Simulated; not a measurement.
# TaO, a composed functional: a self-consistent calculation at fixed positions

Program: an electronic-structure code (development build), plane waves with its own PAW datasets. The cell is a known structure type with other elements put in, then strained and with its atoms displaced. It was generated, and needn't be a real material.

## Input

Lengths are in Å, energies in eV and positions fractional. Keys for the starting density, mixing and convergence are left out.

```yaml
crystal:
  lattice:
    - [0.008522, 2.311997, 2.298071]
    - [2.301986, 0.002442, 2.30415]
    - [2.271675, 2.287765, 0.032753]
  atoms:
    - { symbol: Ta, position: [0.973813, 0.039064, 0.011098] }
    - { symbol: O, position: [0.451886, 0.498842, 0.552232] }
kpoints:
  mp_grid: { grid: [4, 4, 5], shift: [0, 0, 0] }
magnetization:
  spin_polarized: false
scf:
  occupations: { method: fermi_dirac }
hamiltonian:
  pseudopotentials: { kind: paw }
  xc:
    exchange: pbe
    correlation: pbe
    exx: { coeff: 0.321, omega: 0.183 }
basis:
  ecutwfc: 420
```

## Result

The hybrid ran on the mesh above. Its free energy and density were then corrected to a 7×7×7 mesh, by adding the change that a PBE run showed between the two meshes.

- Free energy: -10498.9061 eV per cell, -5249.4531 eV per atom (its zero depends on the PAW datasets)
- Valence electrons: 19
- k-points at the start of the run: 42
- Spin: not polarised

Electrons near each atom are the smooth valence density's integral over a sphere (radii in Å: Ta 1.40, O 0.95). The spheres may overlap, only waves up to 11 Å⁻¹ are summed, and the values aren't ionic charges.

| Atom | Electrons |
|---|---|
| Ta 1 | 11.17 |
| O 2 | 5.77 |

Long-wave Fourier components of the smooth valence density, as its integral over the cell times exp(-iG·r), in electrons:

| h k l | d, Å | Re | Im |
|---|---|---|---|
| 1 1 1 | 2.659 | 1.49 | -0.78 |
| 0 1 0 | 2.656 | 1.36 | -1.41 |
| 1 0 0 | 2.646 | 1.63 | -0.30 |
| 0 0 1 | 2.609 | 1.62 | 0.94 |
| 1 0 1 | 2.299 | 7.91 | 0.33 |
| 1 1 0 | 2.284 | 7.68 | 0.70 |
| 0 1 1 | 2.282 | 7.47 | -2.46 |
| 2 1 1 | 1.630 | 4.16 | 0.65 |
| 1 2 1 | 1.629 | 4.08 | -0.81 |
| 1 -1 0 | 1.627 | 3.98 | 1.45 |
| 1 1 2 | 1.612 | 3.96 | -1.16 |
| 0 1 -1 | 1.611 | 3.97 | 0.36 |
| 1 0 -1 | 1.601 | 3.59 | 1.70 |
| 2 0 1 | 1.390 | -0.36 | -0.15 |

This state isn't known to be the ground state.
